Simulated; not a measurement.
# Bi4Fe4O12, PBE +U: a self-consistent calculation at fixed positions

Program: an electronic-structure code (development build), plane waves with its own PAW datasets. The cell matches entry 2102915 of the Crystallography Open Database, at 1.044 times its volume per atom.

## Input

Lengths are in Å, energies in eV and positions fractional. Keys for the starting density, mixing and convergence are left out.

```yaml
crystal:
  lattice:
    - [2.84058438, 1.64001671, 4.71508482]
    - [-5.68116876, 3.28003343, 9.43016965]
    - [0.0, -3.28003343, 4.71508482]
  atoms:
    - { symbol: Bi, position: [0.0, 0.0, 0.0] }
    - { symbol: Bi, position: [0.0, 0.5, 0.0] }
    - { symbol: Bi, position: [0.5, 0.25, 0.5] }
    - { symbol: Bi, position: [0.5, 0.75, 0.5] }
    - { symbol: Fe, position: [0.22153, 0.110765, 0.22153] }
    - { symbol: Fe, position: [0.22153, 0.610765, 0.22153] }
    - { symbol: Fe, position: [0.72153, 0.360765, 0.72153] }
    - { symbol: Fe, position: [0.72153, 0.860765, 0.72153] }
    - { symbol: O, position: [0.40139, 0.261095, 0.93599] }
    - { symbol: O, position: [0.40139, 0.761095, 0.93599] }
    - { symbol: O, position: [0.93599, 0.200695, 0.52219] }
    - { symbol: O, position: [0.93599, 0.700695, 0.52219] }
    - { symbol: O, position: [0.52219, 0.467995, 0.40139] }
    - { symbol: O, position: [0.52219, 0.967995, 0.40139] }
    - { symbol: O, position: [0.43599, 0.011095, 0.90139] }
    - { symbol: O, position: [0.43599, 0.511095, 0.90139] }
    - { symbol: O, position: [0.02219, 0.450695, 0.43599] }
    - { symbol: O, position: [0.02219, 0.950695, 0.43599] }
    - { symbol: O, position: [0.90139, 0.217995, 0.02219] }
    - { symbol: O, position: [0.90139, 0.717995, 0.02219] }
kpoints:
  mp_grid: { grid: [4, 2, 4], shift: [0.5, 0.5, 0.5] }
magnetization:
  spin_polarized: true
scf:
  occupations: { method: gaussian, width: 0.0138 }
hamiltonian:
  pseudopotentials: { kind: paw }
  xc: pbe
  hubbard:
    projectors: all-electron-ortho-atomic
    sites:
      - { species: Fe, l: d, u_eff: 1.1 }
      - { species: O, l: p, u_eff: 5.11 }
basis:
  ecutwfc: 420
```

## Result

- Free energy: -74286.4362 eV per cell, -3714.3218 eV per atom (its zero depends on the PAW datasets)
- Energy extrapolated to zero smearing: -74286.4362 eV per cell
- Valence electrons: 196
- k-points at the start of the run: 16 (the crystal's symmetry wasn't imposed)
- Spin: collinear
- Total spin moment of the cell: about 0.0 μB

Electrons near each atom are the smooth valence density's integral over a sphere (radii in Å: Bi 1.40, Fe 1.40, O 0.95). The spheres may overlap, only waves up to 11 Å⁻¹ are summed, and the values aren't ionic charges. The spin moments are the program's own, from other spheres that don't overlap.

| Atom | Electrons | Spin moment, μB |
|---|---|---|
| Bi 1 | 12.47 | 0.00 |
| Bi 2 | 12.47 | 0.00 |
| Bi 3 | 12.47 | 0.00 |
| Bi 4 | 12.47 | 0.00 |
| Fe 5 | 15.55 | 3.85 |
| Fe 6 | 15.55 | 3.85 |
| Fe 7 | 15.55 | -3.85 |
| Fe 8 | 15.55 | -3.85 |
| O 9 | 5.72 | 0.06 |
| O 10 | 5.72 | 0.06 |
| O 11 | 5.72 | 0.06 |
| O 12 | 5.72 | 0.06 |
| O 13 | 5.72 | 0.06 |
| O 14 | 5.72 | 0.06 |
| O 15 | 5.72 | -0.06 |
| O 16 | 5.72 | -0.06 |
| O 17 | 5.72 | -0.06 |
| O 18 | 5.72 | -0.06 |
| O 19 | 5.72 | -0.06 |
| O 20 | 5.72 | -0.06 |

Long-wave Fourier components of the smooth valence density, as its integral over the cell times exp(-iG·r), in electrons:

| h k l | d, Å | Re | Im |
|---|---|---|---|
| 1 2 0 | 4.039 | -20.4 | -31.4 |
| 0 2 1 | 4.039 | -20.4 | -31.4 |
| 1 0 1 | 4.039 | -20.4 | -31.4 |
| 1 2 2 | 2.872 | 53.3 | 16.1 |
| 1 4 1 | 2.872 | 53.3 | 16.1 |
| 2 2 1 | 2.872 | 53.3 | 16.1 |
| 0 2 -1 | 2.841 | 53.1 | 0.00 |
| 1 0 -1 | 2.841 | 53.1 | 0.00 |
| 1 -2 0 | 2.841 | 53.1 | 0.00 |
| 1 4 0 | 2.433 | -17.0 | 13.9 |
| 1 0 2 | 2.433 | 17.0 | -13.9 |
| 0 2 2 | 2.433 | -17.0 | 13.9 |
| 2 2 0 | 2.433 | 17.0 | -13.9 |
| 0 4 1 | 2.433 | 17.0 | -13.9 |

This state isn't known to be the ground state.
